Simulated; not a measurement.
# Sn2Nb6, PBE: a self-consistent calculation at fixed positions

Program: an electronic-structure code (development build), plane waves with its own PAW datasets. The cell matches entry 1538281 of the Crystallography Open Database, at 0.967 times its volume per atom.

## Input

Lengths are in Å, energies in eV and positions fractional. Keys for the starting density, mixing and convergence are left out.

```yaml
crystal:
  lattice:
    - [5.243365, 0.0, 0.0]
    - [0.0, 5.243365, 0.0]
    - [0.0, 0.0, 5.243365]
  atoms:
    - { symbol: Sn, position: [0.0, 0.0, 0.0] }
    - { symbol: Sn, position: [0.5, 0.5, 0.5] }
    - { symbol: Nb, position: [0.25, 0.0, 0.5] }
    - { symbol: Nb, position: [0.5, 0.75, 0.0] }
    - { symbol: Nb, position: [0.75, 0.0, 0.5] }
    - { symbol: Nb, position: [0.5, 0.25, 0.0] }
    - { symbol: Nb, position: [0.0, 0.5, 0.75] }
    - { symbol: Nb, position: [0.0, 0.5, 0.25] }
kpoints:
  mp_grid: { grid: [4, 4, 4], shift: [0.0, 0.0, 0.0] }
magnetization:
  spin_polarized: false
scf:
  occupations: { method: fermi_dirac }
  lower_state_search: "off"
hamiltonian:
  pseudopotentials: { kind: paw }
  xc: pbe
basis:
  ecutwfc: 420
```

## Result

- Free energy: -39363.5747 eV per cell, -4920.4468 eV per atom (its zero depends on the PAW datasets)
- Energy extrapolated to zero smearing: -39363.4220 eV per cell
- Valence electrons: 106
- k-points at the start of the run: 10
- Spin: not polarised

Electrons near each atom are the smooth valence density's integral over a sphere (radii in Å: Sn 1.40, Nb 1.40). The spheres may overlap, only waves up to 11 Å⁻¹ are summed, and the values aren't ionic charges.

| Atom | Electrons |
|---|---|
| Sn 1 | 12.66 |
| Sn 2 | 12.66 |
| Nb 3 | 11.51 |
| Nb 4 | 11.51 |
| Nb 5 | 11.51 |
| Nb 6 | 11.51 |
| Nb 7 | 11.51 |
| Nb 8 | 11.51 |

Long-wave Fourier components of the smooth valence density, as its integral over the cell times exp(-iG·r), in electrons:

| h k l | d, Å | Re | Im |
|---|---|---|---|
| 0 1 1 | 3.708 | 2.46 | 0.00 |
| 0 1 -1 | 3.708 | 2.46 | 0.00 |
| 1 0 1 | 3.708 | 2.46 | 0.00 |
| 1 0 -1 | 3.708 | 2.46 | 0.00 |
| 1 1 0 | 3.708 | 2.46 | 0.00 |
| 1 -1 0 | 3.708 | 2.46 | 0.00 |
| 0 0 2 | 2.622 | 25.9 | 0.00 |
| 0 2 0 | 2.622 | 25.9 | 0.00 |
| 2 0 0 | 2.622 | 25.9 | 0.00 |
| 0 1 2 | 2.345 | 19.4 | 0.00 |
| 0 1 -2 | 2.345 | 19.4 | 0.00 |
| 0 2 1 | 2.345 | -19.4 | 0.00 |
| 0 2 -1 | 2.345 | -19.4 | 0.00 |
| 1 0 2 | 2.345 | -19.4 | 0.00 |

This state isn't known to be the ground state.
